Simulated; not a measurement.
# Th2Cl8, PBEsol: a self-consistent calculation at fixed positions

Program: an electronic-structure code (development build), plane waves with its own PAW datasets. The cell is a known structure type with other elements put in, at an estimated volume. It was generated, and needn't be a real material.

## Input

Lengths are in Å, energies in eV and positions fractional. Keys for the starting density, mixing and convergence are left out.

```yaml
crystal:
  lattice:
    - [-4.320225, 4.320225, 3.830004]
    - [4.320225, -4.320225, 3.830004]
    - [4.320225, 4.320225, -3.830004]
  atoms:
    - { symbol: Th, position: [0.0, 0.0, 0.0] }
    - { symbol: Th, position: [0.75, 0.25, 0.5] }
    - { symbol: Cl, position: [0.195, 0.917, 0.278] }
    - { symbol: Cl, position: [0.667, 0.889, 0.222] }
    - { symbol: Cl, position: [0.639, 0.917, 0.722] }
    - { symbol: Cl, position: [0.667, 0.445, 0.778] }
    - { symbol: Cl, position: [0.555, 0.333, 0.222] }
    - { symbol: Cl, position: [0.083, 0.805, 0.722] }
    - { symbol: Cl, position: [0.111, 0.333, 0.778] }
    - { symbol: Cl, position: [0.083, 0.361, 0.278] }
kpoints:
  mp_grid: { grid: [3, 3, 3], shift: [0.5, 0.5, 0.5] }
magnetization:
  spin_polarized: false
scf:
  occupations: { method: gaussian, width: 0.0168 }
  lower_state_search: "off"
hamiltonian:
  pseudopotentials: { kind: paw }
  xc: pbesol
basis:
  ecutwfc: 420
```

## Result

- Free energy: -34618.2159 eV per cell, -3461.8216 eV per atom (its zero depends on the PAW datasets)
- Energy extrapolated to zero smearing: -34618.2159 eV per cell
- Valence electrons: 80
- k-points at the start of the run: 6
- Spin: not polarised

Electrons near each atom are the smooth valence density's integral over a sphere (radii in Å: Th 1.40, Cl 1.28). The spheres may overlap, only waves up to 11 Å⁻¹ are summed, and the values aren't ionic charges.

| Atom | Electrons |
|---|---|
| Th 1 | 8.74 |
| Th 2 | 8.74 |
| Cl 3 | 6.29 |
| Cl 4 | 6.29 |
| Cl 5 | 6.29 |
| Cl 6 | 6.29 |
| Cl 7 | 6.29 |
| Cl 8 | 6.29 |
| Cl 9 | 6.29 |
| Cl 10 | 6.29 |

Long-wave Fourier components of the smooth valence density, as its integral over the cell times exp(-iG·r), in electrons:

| h k l | d, Å | Re | Im |
|---|---|---|---|
| 0 1 0 | 5.732 | 9.85 | -9.85 |
| 0 1 -1 | 5.732 | 9.85 | 9.85 |
| 1 0 0 | 5.732 | 9.85 | 9.85 |
| 1 0 -1 | 5.732 | 9.85 | -9.85 |
| 1 -1 1 | 4.320 | 14.0 | 0.00 |
| 1 -1 -1 | 4.320 | 14.0 | 0.00 |
| 0 1 1 | 3.450 | 0.05 | 0.05 |
| 0 1 -2 | 3.450 | 0.05 | -0.05 |
| 1 0 1 | 3.450 | 0.05 | -0.05 |
| 1 0 -2 | 3.450 | 0.05 | 0.05 |
| 1 -2 0 | 3.450 | 0.05 | -0.05 |
| 1 -2 1 | 3.450 | 0.05 | 0.05 |
| 2 -1 0 | 3.450 | 0.05 | -0.05 |
| 2 -1 -1 | 3.450 | 0.05 | 0.05 |

This state isn't known to be the ground state.
